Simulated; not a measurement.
# CaCN2, a composed functional: a self-consistent calculation at fixed positions

Program: an electronic-structure code (development build), plane waves with its own PAW datasets. The cell is disordered. It was generated, and needn't be a real material.

## Input

Lengths are in Å, energies in eV and positions fractional. Keys for the starting density, mixing and convergence are left out.

```yaml
crystal:
  lattice:
    - [4.06185, -0.906675, 0.176319]
    - [-0.762781, 3.875104, 1.259067]
    - [0.028321, 0.116591, 4.215533]
  atoms:
    - { symbol: Ca, position: [0.670093, 0.742383, 0.342643] }
    - { symbol: C, position: [0.203895, 0.78395, 0.906683] }
    - { symbol: "N", position: [0.352072, 0.210228, 0.087964] }
    - { symbol: "N", position: [0.995535, 0.283968, 0.567704] }
kpoints:
  mp_grid: { grid: [5, 5, 5], shift: [0.5, 0.0, 0.0] }
magnetization:
  spin_polarized: false
scf:
  occupations: { method: fermi_dirac }
  lower_state_search: "off"
hamiltonian:
  pseudopotentials: { kind: paw }
  xc: { exchange: r2scan, correlation: pbe }
basis:
  ecutwfc: 500
```

## Result

- Free energy: -2833.1446 eV per cell, -708.2862 eV per atom (its zero depends on the PAW datasets)
- Energy extrapolated to zero smearing: -2833.0948 eV per cell
- Valence electrons: 24
- k-points at the start of the run: 63
- Spin: not polarised

Electrons near each atom are the smooth valence density's integral over a sphere (radii in Å: Ca 1.40, C 1.06, N 1.02). The spheres may overlap, only waves up to 11 Å⁻¹ are summed, and the values aren't ionic charges.

| Atom | Electrons |
|---|---|
| Ca 1 | 8.33 |
| C 2 | 2.97 |
| N 3 | 4.32 |
| N 4 | 4.29 |

Long-wave Fourier components of the smooth valence density, as the integral over the cell of the density times exp(-iG·r), in electrons:

| h k l | d, Å | Re | Im |
|---|---|---|---|
| 0 0 1 | 3.913 | -1.70 | -4.56 |
| 1 0 0 | 3.801 | -0.84 | 0.23 |
| 0 1 0 | 3.577 | 0.34 | 1.53 |
| 1 -1 0 | 3.381 | 4.75 | 2.24 |
| 0 1 1 | 3.324 | 5.34 | -1.41 |
| 1 0 1 | 3.024 | 1.09 | -1.72 |
| 1 -1 -1 | 2.828 | -1.59 | -0.64 |
| 1 0 -1 | 2.502 | -5.37 | -9.58 |
| 1 -1 1 | 2.353 | -1.45 | -10.7 |
| 1 1 1 | 2.268 | 1.07 | 8.82 |
| 0 1 -1 | 2.256 | -1.28 | -0.87 |
| 1 1 0 | 2.197 | -4.67 | -3.21 |
| 0 1 2 | 2.070 | -7.74 | -3.48 |
| 2 -1 0 | 2.062 | -6.34 | 4.75 |

This state isn't known to be the ground state.
